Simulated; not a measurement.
# Fe2Rb2F6, a composed functional: a self-consistent calculation at fixed positions

Program: an electronic-structure code (development build), plane waves with its own PAW datasets. The cell is a known structure type with other elements put in, at an estimated volume. It was generated, and needn't be a real material.

## Input

Lengths are in Å, energies in eV and positions fractional. Keys for the starting density, mixing and convergence are left out.

```yaml
crystal:
  lattice:
    - [3.339567, 0.0, 0.0]
    - [1.669783, -5.541361, 0.0]
    - [0.0, 0.0, -8.150818]
  atoms:
    - { symbol: Fe, position: [0.0, 0.0, 0.0] }
    - { symbol: Fe, position: [0.0, 0.0, 0.5] }
    - { symbol: Rb, position: [0.254, 0.492, 0.75] }
    - { symbol: Rb, position: [0.746, 0.508, 0.25] }
    - { symbol: F, position: [0.9276, 0.1448, 0.75] }
    - { symbol: F, position: [0.0724, 0.8552, 0.25] }
    - { symbol: F, position: [0.6273, 0.7454, 0.9424] }
    - { symbol: F, position: [0.3727, 0.2546, 0.4424] }
    - { symbol: F, position: [0.3727, 0.2546, 0.0576] }
    - { symbol: F, position: [0.6273, 0.7454, 0.5576] }
kpoints:
  mp_grid: { grid: [6, 3, 3], shift: [0.0, 0.5, 0.5] }
magnetization:
  spin_polarized: false
scf:
  occupations: { method: gaussian, width: 0.0629 }
  lower_state_search: "off"
hamiltonian:
  pseudopotentials: { kind: paw }
  xc: { exchange: r2scan, correlation: pbe }
basis:
  ecutwfc: 500
```

## Result

- Free energy: -20387.5677 eV per cell, -2038.7568 eV per atom (its zero depends on the PAW datasets)
- Energy extrapolated to zero smearing: -20387.5677 eV per cell
- Valence electrons: 92
- k-points at the start of the run: 20
- Spin: not polarised

Electrons near each atom are the smooth valence density's integral over a sphere (radii in Å: Fe 1.40, Rb 1.40, F 0.96). The spheres may overlap, only waves up to 11 Å⁻¹ are summed, and the values aren't ionic charges.

| Atom | Electrons |
|---|---|
| Fe 1 | 14.90 |
| Fe 2 | 14.90 |
| Rb 3 | 7.57 |
| Rb 4 | 7.57 |
| F 5 | 6.73 |
| F 6 | 6.73 |
| F 7 | 6.71 |
| F 8 | 6.71 |
| F 9 | 6.71 |
| F 10 | 6.71 |

Long-wave Fourier components of the smooth valence density, as the integral over the cell of the density times exp(-iG·r), in electrons:

| h k l | d, Å | Re | Im |
|---|---|---|---|
| 0 1 0 | 5.541 | 21.7 | 0.00 |
| 0 1 1 | 4.583 | 1.66 | 0.00 |
| 0 1 -1 | 4.583 | -1.66 | 0.00 |
| 0 0 2 | 4.075 | 20.4 | 0.00 |
| 0 1 2 | 3.283 | 25.3 | 0.00 |
| 0 1 -2 | 3.283 | 25.3 | 0.00 |
| 1 0 0 | 3.198 | 17.4 | 0.00 |
| 1 1 0 | 3.198 | 17.4 | 0.00 |
| 1 0 1 | 2.977 | -2.10 | 0.00 |
| 1 0 -1 | 2.977 | 2.10 | 0.00 |
| 1 1 1 | 2.977 | 2.10 | 0.00 |
| 1 1 -1 | 2.977 | -2.10 | 0.00 |
| 0 2 0 | 2.771 | 5.42 | 0.00 |
| 0 2 1 | 2.623 | 9.59 | 0.00 |

This state isn't known to be the ground state. Spin polarisation was switched off, and a magnetic state may lie much lower.
